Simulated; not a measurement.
# Sr2Ru4Ir4, r2SCAN: a self-consistent calculation at fixed positions

Program: an electronic-structure code (development build), plane waves with its own PAW datasets. The cell is a known structure type with other elements put in, at an estimated volume. It was generated, and needn't be a real material.

## Input

Lengths are in Å, energies in eV and positions fractional. Keys for the starting density, mixing and convergence are left out.

```yaml
crystal:
  lattice:
    - [0.0, 4.970033, 3.185282]
    - [0.0, -4.970033, 3.185282]
    - [5.667128, 0.0, -3.185282]
  atoms:
    - { symbol: Sr, position: [0.0, 0.0, 0.0] }
    - { symbol: Sr, position: [0.75, 0.25, 0.5] }
    - { symbol: Ru, position: [0.323, 0.677, 0.0] }
    - { symbol: Ru, position: [0.677, 0.323, 0.0] }
    - { symbol: Ru, position: [0.427, 0.573, 0.5] }
    - { symbol: Ru, position: [0.073, 0.927, 0.5] }
    - { symbol: Ir, position: [0.3698, 0.3698, 0.7396] }
    - { symbol: Ir, position: [0.6302, 0.6302, 0.2604] }
    - { symbol: Ir, position: [0.3802, 0.8802, 0.7604] }
    - { symbol: Ir, position: [0.1198, 0.6198, 0.2396] }
kpoints:
  mp_grid: { grid: [4, 4, 3], shift: [0.0, 0.0, 0.5] }
magnetization:
  spin_polarized: false
scf:
  occupations: { method: fermi_dirac }
  lower_state_search: "off"
hamiltonian:
  pseudopotentials: { kind: paw }
  xc: r2scan
basis:
  ecutwfc: 500
```

## Result

- Free energy: -78459.1000 eV per cell, -7845.9100 eV per atom (its zero depends on the PAW datasets)
- Energy extrapolated to zero smearing: -78458.9816 eV per cell
- Valence electrons: 152
- k-points at the start of the run: 17
- Spin: not polarised

Electrons near each atom are the smooth valence density's integral over a sphere (radii in Å: Sr 1.40, Ru 1.40, Ir 1.40). The spheres may overlap, only waves up to 11 Å⁻¹ are summed, and the values aren't ionic charges.

| Atom | Electrons |
|---|---|
| Sr 1 | 8.10 |
| Sr 2 | 8.10 |
| Ru 3 | 16.29 |
| Ru 4 | 16.29 |
| Ru 5 | 16.29 |
| Ru 6 | 16.29 |
| Ir 7 | 16.94 |
| Ir 8 | 16.94 |
| Ir 9 | 16.94 |
| Ir 10 | 16.94 |

Long-wave Fourier components of the smooth valence density, as its integral over the cell times exp(-iG·r), in electrons:

| h k l | d, Å | Re | Im |
|---|---|---|---|
| 0 1 0 | 4.848 | -23.2 | 23.2 |
| 0 1 -1 | 4.848 | -23.2 | -23.2 |
| 1 0 0 | 4.848 | -23.2 | -23.2 |
| 1 0 -1 | 4.848 | -23.2 | 23.2 |
| 1 -1 1 | 3.737 | -19.4 | 0.00 |
| 1 -1 -1 | 3.737 | -19.4 | 0.00 |
| 0 1 1 | 3.089 | 11.8 | 11.8 |
| 0 1 -2 | 3.089 | 11.8 | -11.8 |
| 1 0 1 | 3.089 | 11.8 | -11.8 |
| 1 0 -2 | 3.089 | 11.8 | 11.8 |
| 1 -2 0 | 2.845 | 9.49 | -9.49 |
| 1 -2 1 | 2.845 | 9.49 | 9.49 |
| 2 -1 0 | 2.845 | 9.49 | -9.49 |
| 2 -1 -1 | 2.845 | 9.49 | 9.49 |

This state isn't known to be the ground state.
